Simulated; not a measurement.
# Pd2Mg2O8P2, LDA: a self-consistent calculation at fixed positions

Program: an electronic-structure code (development build), plane waves with its own PAW datasets. The cell is a known structure type with other elements put in, at an estimated volume. It was generated, and needn't be a real material.

## Input

Lengths are in Å, energies in eV and positions fractional. Keys for the starting density, mixing and convergence are left out.

```yaml
crystal:
  lattice:
    - [2.89405095, 4.42841271, 0.0]
    - [2.89405095, -4.42841271, 0.0]
    - [0.0, 0.0, -6.41521557]
  atoms:
    - { symbol: Pd, position: [0.851, 0.149, 0.75] }
    - { symbol: Pd, position: [0.149, 0.851, 0.25] }
    - { symbol: Mg, position: [0.5, 0.5, 0.0] }
    - { symbol: Mg, position: [0.5, 0.5, 0.5] }
    - { symbol: O, position: [0.7335, 0.7717, 0.75] }
    - { symbol: O, position: [0.2665, 0.2283, 0.25] }
    - { symbol: O, position: [0.7717, 0.7335, 0.25] }
    - { symbol: O, position: [0.2283, 0.2665, 0.75] }
    - { symbol: O, position: [0.2584, 0.7416, 0.4686] }
    - { symbol: O, position: [0.7416, 0.2584, 0.9686] }
    - { symbol: O, position: [0.7416, 0.2584, 0.5314] }
    - { symbol: O, position: [0.2584, 0.7416, 0.0314] }
    - { symbol: P, position: [0.1641, 0.8359, 0.75] }
    - { symbol: P, position: [0.8359, 0.1641, 0.25] }
kpoints:
  mp_grid: { grid: [4, 4, 3], shift: [0.0, 0.0, 0.0] }
magnetization:
  spin_polarized: false
scf:
  occupations: { method: gaussian, width: 0.0774 }
  lower_state_search: "off"
hamiltonian:
  pseudopotentials: { kind: paw }
  xc: lda
basis:
  ecutwfc: 420
```

## Result

- Free energy: -23370.7382 eV per cell, -1669.3384 eV per atom (its zero depends on the PAW datasets)
- Energy extrapolated to zero smearing: -23370.7109 eV per cell
- Valence electrons: 114
- k-points at the start of the run: 14
- Spin: not polarised

Electrons near each atom are the smooth valence density's integral over a sphere (radii in Å: Pd 1.40, Mg 1.40, O 0.95, P 1.39). The spheres may overlap, only waves up to 11 Å⁻¹ are summed, and the values aren't ionic charges.

| Atom | Electrons |
|---|---|
| Pd 1 | 19.26 |
| Pd 2 | 19.26 |
| Mg 3 | 9.30 |
| Mg 4 | 9.30 |
| O 5 | 5.67 |
| O 6 | 5.67 |
| O 7 | 5.67 |
| O 8 | 5.67 |
| O 9 | 5.78 |
| O 10 | 5.78 |
| O 11 | 5.78 |
| O 12 | 5.78 |
| P 13 | 4.33 |
| P 14 | 4.33 |

Long-wave Fourier components of the smooth valence density, as its integral over the cell times exp(-iG·r), in electrons:

| h k l | d, Å | Re | Im |
|---|---|---|---|
| 0 1 0 | 4.845 | 3.09 | 0.00 |
| 1 0 0 | 4.845 | 3.09 | 0.00 |
| 1 -1 0 | 4.428 | 4.53 | 0.00 |
| 0 1 1 | 3.866 | 21.3 | 0.00 |
| 0 1 -1 | 3.866 | -21.3 | 0.00 |
| 1 0 1 | 3.866 | -21.3 | 0.00 |
| 1 0 -1 | 3.866 | 21.3 | 0.00 |
| 1 -1 1 | 3.644 | -25.2 | 0.00 |
| 1 -1 -1 | 3.644 | 25.2 | 0.00 |
| 0 0 2 | 3.208 | -14.6 | 0.00 |
| 1 1 0 | 2.894 | 38.6 | 0.00 |
| 0 1 2 | 2.675 | -28.1 | 0.00 |
| 0 1 -2 | 2.675 | -28.1 | 0.00 |
| 1 0 2 | 2.675 | -28.1 | 0.00 |

This state isn't known to be the ground state.
